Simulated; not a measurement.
# NbCrF6, r2SCAN +U: a self-consistent calculation at fixed positions

Program: an electronic-structure code (development build), plane waves with its own PAW datasets. The cell matches entry 4030623 of the Crystallography Open Database, at 0.978 times its volume per atom.

## Input

Lengths are in Å, energies in eV and positions fractional. Keys for the starting density, mixing and convergence are left out.

```yaml
crystal:
  lattice:
    - [-2.74994447, 2.74994447, 4.19574756]
    - [2.74994447, -2.74994447, 4.19574756]
    - [2.74994447, 2.74994447, -4.19574756]
  atoms:
    - { symbol: Nb, position: [0.0, 0.0, 0.0] }
    - { symbol: Cr, position: [0.5, 0.5, 0.0] }
    - { symbol: F, position: [0.244, 0.244, 0.488] }
    - { symbol: F, position: [0.244, 0.756, 0.0] }
    - { symbol: F, position: [0.756, 0.756, 0.512] }
    - { symbol: F, position: [0.756, 0.244, 0.0] }
    - { symbol: F, position: [0.216, 0.216, 0.0] }
    - { symbol: F, position: [0.784, 0.784, 0.0] }
kpoints:
  mp_grid: { grid: [4, 4, 5], shift: [0.0, 0.0, 0.5] }
magnetization:
  spin_polarized: true
scf:
  occupations: { method: fermi_dirac }
hamiltonian:
  pseudopotentials: { kind: paw }
  xc: r2scan
  hubbard: { projectors: atomic, sites: [{ species: Cr, l: d, u_eff: 5.79 }] }
basis:
  ecutwfc: 500
```

## Result

- Free energy: -12808.4602 eV per cell, -1601.0575 eV per atom (its zero depends on the PAW datasets)
- Energy extrapolated to zero smearing: -12808.4471 eV per cell
- Valence electrons: 69
- k-points at the start of the run: 27
- Spin: collinear
- Total spin moment of the cell: about 3.0 μB

Electrons near each atom are the smooth valence density's integral over a sphere (radii in Å: Nb 1.40, Cr 1.40, F 0.96). The spheres may overlap, only waves up to 11 Å⁻¹ are summed, and the values aren't ionic charges. The spin moments are the program's own, from other spheres that don't overlap.

| Atom | Electrons | Spin moment, μB |
|---|---|---|
| Nb 1 | 12.95 | -0.39 |
| Cr 2 | 13.25 | 3.18 |
| F 3 | 6.85 | -0.04 |
| F 4 | 6.85 | -0.04 |
| F 5 | 6.85 | -0.04 |
| F 6 | 6.85 | -0.04 |
| F 7 | 6.84 | 0.02 |
| F 8 | 6.84 | 0.02 |

Eigenvalues of the Hubbard occupation matrices (spin up; spin down):

- Cr 2 3d: 0.29 0.98 0.98 0.99 0.99; 0.05 0.05 0.09 0.12 0.22

Long-wave Fourier components of the smooth valence density, as its integral over the cell times exp(-iG·r), in electrons:

| h k l | d, Å | Re | Im |
|---|---|---|---|
| 0 1 0 | 4.600 | 1.61 | 0.00 |
| 0 1 -1 | 4.600 | 1.61 | 0.00 |
| 1 0 0 | 4.600 | 1.61 | 0.00 |
| 1 0 -1 | 4.600 | 1.61 | 0.00 |
| 1 1 -1 | 4.196 | 33.3 | 0.00 |
| 0 0 1 | 3.889 | 31.1 | 0.00 |
| 1 -1 0 | 3.889 | 31.1 | 0.00 |
| 0 2 -1 | 2.852 | 5.64 | 0.00 |
| 1 1 0 | 2.852 | 5.64 | 0.00 |
| 1 1 -2 | 2.852 | 5.64 | 0.00 |
| 2 0 -1 | 2.852 | 5.64 | 0.00 |
| 1 -1 1 | 2.750 | 4.45 | 0.00 |
| 1 -1 -1 | 2.750 | 4.45 | 0.00 |
| 1 2 -2 | 2.493 | -7.85 | 0.00 |

This state isn't known to be the ground state.
